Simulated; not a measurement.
# Sb4Pd2Nd2, PBE: a self-consistent calculation at fixed positions

Program: an electronic-structure code (development build), plane waves with its own PAW datasets. The cell is strained, with displaced atoms. It was generated, and needn't be a real material.

## Input

Lengths are in Å, energies in eV and positions fractional. Keys for the starting density, mixing and convergence are left out.

```yaml
crystal:
  lattice:
    - [4.428064, -0.088754, -0.025186]
    - [-0.088754, 4.518758, -0.001371]
    - [-0.055043, -0.002996, 9.882678]
  atoms:
    - { symbol: Sb, position: [0.785637, 0.333313, 0.483337] }
    - { symbol: Sb, position: [0.240266, 0.798101, 0.448351] }
    - { symbol: Pd, position: [0.756125, 0.254973, 0.070002] }
    - { symbol: Pd, position: [0.192336, 0.839541, 0.014053] }
    - { symbol: Nd, position: [0.172291, 0.237996, 0.259534] }
    - { symbol: Nd, position: [0.751219, 0.742938, 0.782593] }
    - { symbol: Sb, position: [0.263255, 0.258723, 0.698576] }
    - { symbol: Sb, position: [0.826905, 0.714867, 0.335437] }
kpoints:
  mp_grid: { grid: [4, 4, 2], shift: [0.5, 0.5, 0.0] }
magnetization:
  spin_polarized: false
scf:
  occupations: { method: fermi_dirac }
  lower_state_search: "off"
hamiltonian:
  pseudopotentials: { kind: paw }
  xc: pbe
basis:
  ecutwfc: 420
```

## Result

- Free energy: -54535.1784 eV per cell, -6816.8973 eV per atom (its zero depends on the PAW datasets)
- Energy extrapolated to zero smearing: -54534.5989 eV per cell
- Valence electrons: 124
- k-points at the start of the run: 16
- Spin: not polarised

Electrons near each atom are the smooth valence density's integral over a sphere (radii in Å: Sb 1.40, Pd 1.40, Nd 1.40). The spheres may overlap, only waves up to 11 Å⁻¹ are summed, and the values aren't ionic charges.

| Atom | Electrons |
|---|---|
| Sb 1 | 13.60 |
| Sb 2 | 13.81 |
| Pd 3 | 17.12 |
| Pd 4 | 17.05 |
| Nd 5 | 11.94 |
| Nd 6 | 11.47 |
| Sb 7 | 13.14 |
| Sb 8 | 14.10 |

Long-wave Fourier components of the smooth valence density, as its integral over the cell times exp(-iG·r), in electrons:

| h k l | d, Å | Re | Im |
|---|---|---|---|
| 0 0 1 | 9.882 | -4.49 | -13.9 |
| 0 0 2 | 4.941 | 11.2 | 3.98 |
| 0 1 0 | 4.516 | 2.21 | -1.66 |
| 1 0 0 | 4.425 | 18.0 | 0.29 |
| 0 1 -1 | 4.109 | 11.5 | -0.39 |
| 0 1 1 | 4.106 | 10.2 | -1.51 |
| 1 0 -1 | 4.056 | -4.81 | 10.8 |
| 1 0 1 | 4.022 | 4.57 | -10.3 |
| 0 1 -2 | 3.335 | 32.7 | 7.10 |
| 0 1 2 | 3.332 | -22.5 | 3.75 |
| 1 0 -2 | 3.315 | 5.95 | -3.40 |
| 0 0 3 | 3.294 | 15.4 | -31.0 |
| 1 0 2 | 3.278 | -1.49 | 5.78 |
| 1 -1 0 | 3.225 | -7.29 | -19.7 |

This state isn't known to be the ground state.
